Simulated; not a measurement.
# HgCe, PBE: a self-consistent calculation at fixed positions

Program: an electronic-structure code (development build), plane waves with its own PAW datasets. The cell is a known structure type with other elements put in, then strained and with its atoms displaced. It was generated, and needn't be a real material.

## Input

Lengths are in Å, energies in eV and positions fractional. Keys for the starting density, mixing and convergence are left out.

```yaml
crystal:
  lattice:
    - [3.749964, 0.053365, 0.013137]
    - [0.053365, 3.871464, 0.023569]
    - [0.013137, 0.023569, 3.787634]
  atoms:
    - { symbol: Hg, position: [0.485513, 0.506046, 0.462956] }
    - { symbol: Ce, position: [0.029944, 0.984886, 0.964384] }
kpoints:
  mp_grid: { grid: [5, 5, 5], shift: [0.5, 0.0, 0.5] }
magnetization:
  spin_polarized: false
scf:
  occupations: { method: fermi_dirac }
  lower_state_search: "off"
hamiltonian:
  pseudopotentials: { kind: paw }
  xc: pbe
basis:
  ecutwfc: 420
```

## Result

- Free energy: -20389.6749 eV per cell, -10194.8374 eV per atom (its zero depends on the PAW datasets)
- Energy extrapolated to zero smearing: -20389.5296 eV per cell
- Valence electrons: 32
- k-points at the start of the run: 63
- Spin: not polarised

Electrons near each atom are the smooth valence density's integral over a sphere (radii in Å: Hg 1.40, Ce 1.40). The spheres may overlap, only waves up to 11 Å⁻¹ are summed, and the values aren't ionic charges.

| Atom | Electrons |
|---|---|
| Hg 1 | 18.69 |
| Ce 2 | 9.32 |

Long-wave Fourier components of the smooth valence density, as its integral over the cell times exp(-iG·r), in electrons:

| h k l | d, Å | Re | Im |
|---|---|---|---|
| 0 1 0 | 3.870 | -8.45 | 1.20 |
| 0 0 1 | 3.787 | -8.18 | -2.00 |
| 1 0 0 | 3.749 | -8.47 | -2.52 |
| 1 1 0 | 2.731 | 15.2 | 0.25 |
| 0 1 1 | 2.724 | 14.8 | 3.40 |
| 0 1 -1 | 2.691 | 14.5 | -3.49 |
| 1 0 1 | 2.673 | 14.3 | 3.70 |
| 1 -1 0 | 2.656 | 14.5 | 0.43 |
| 1 0 -1 | 2.655 | 14.3 | -3.01 |
| 1 1 1 | 2.229 | -6.27 | -2.23 |
| 1 1 -1 | 2.201 | -6.52 | 0.86 |
| 1 -1 -1 | 2.178 | -6.73 | -0.19 |
| 1 -1 1 | 2.171 | -5.91 | -3.21 |
| 0 2 0 | 1.935 | 8.59 | -0.30 |

This state isn't known to be the ground state.
